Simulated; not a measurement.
# Y2O4Mn2, PBEsol +U: a self-consistent calculation at fixed positions

Program: an electronic-structure code (development build), plane waves with its own PAW datasets. The cell is a known structure type with other elements put in, at an estimated volume. It was generated, and needn't be a real material.

## Input

Lengths are in Å, energies in eV and positions fractional. Keys for the starting density, mixing and convergence are left out.

```yaml
crystal:
  lattice:
    - [1.75951, 3.047557, 0.0]
    - [-1.75951, 3.047557, 0.0]
    - [0.0, 0.0, 11.339584]
  atoms:
    - { symbol: "Y", position: [0.0, 0.0, 0.0] }
    - { symbol: "Y", position: [0.0, 0.0, 0.5] }
    - { symbol: O, position: [0.3333, 0.3334, 0.0905] }
    - { symbol: O, position: [0.6666, 0.6667, 0.5905] }
    - { symbol: O, position: [0.3333, 0.3334, 0.4095] }
    - { symbol: O, position: [0.6667, 0.6667, 0.9095] }
    - { symbol: Mn, position: [0.3333, 0.3334, 0.25] }
    - { symbol: Mn, position: [0.6666, 0.6667, 0.75] }
kpoints:
  mp_grid: { grid: [6, 6, 2], shift: [0.0, 0.0, 0.0] }
magnetization:
  spin_polarized: true
scf:
  occupations: { method: gaussian, width: 0.1984 }
hamiltonian:
  pseudopotentials: { kind: paw }
  xc: pbesol
  hubbard:
    projectors: all-electron-ortho-atomic
    sites: [{ species: Mn, l: d, u_eff: 4.67 }]
    double_counting: amf
basis:
  ecutwfc: 420
```

## Result

- Free energy: -17584.2584 eV per cell, -2198.0323 eV per atom (its zero depends on the PAW datasets)
- Energy extrapolated to zero smearing: -17584.2583 eV per cell
- Valence electrons: 76
- k-points at the start of the run: 40
- Spin: collinear, with every site's spin moment under 0.01 μB

Electrons near each atom are the smooth valence density's integral over a sphere (radii in Å: Y 1.40, O 0.95, Mn 1.40). The spheres may overlap, only waves up to 11 Å⁻¹ are summed, and the values aren't ionic charges.

| Atom | Electrons |
|---|---|
| Y 1 | 9.08 |
| Y 2 | 9.08 |
| O 3 | 5.78 |
| O 4 | 5.78 |
| O 5 | 5.78 |
| O 6 | 5.78 |
| Mn 7 | 14.90 |
| Mn 8 | 14.90 |

Long-wave Fourier components of the smooth valence density, as its integral over the cell times exp(-iG·r), in electrons:

| h k l | d, Å | Re | Im |
|---|---|---|---|
| 0 0 2 | 5.670 | -0.17 | 0.00 |
| 0 1 0 | 3.048 | -8.79 | 0.01 |
| 1 0 0 | 3.048 | -8.79 | 0.00 |
| 1 1 0 | 3.048 | -8.78 | 0.00 |
| 0 1 1 | 2.943 | -25.9 | 0.01 |
| 0 1 -1 | 2.943 | 25.9 | -0.01 |
| 1 0 1 | 2.943 | -25.9 | -0.01 |
| 1 0 -1 | 2.943 | 25.9 | 0.01 |
| 1 1 1 | 2.943 | 25.9 | 0.00 |
| 1 1 -1 | 2.943 | -25.9 | 0.00 |
| 0 0 4 | 2.835 | 19.0 | 0.00 |
| 0 1 2 | 2.684 | 15.3 | 0.00 |
| 0 1 -2 | 2.684 | 15.3 | 0.00 |
| 1 0 2 | 2.684 | 15.3 | 0.00 |

This state isn't known to be the ground state.
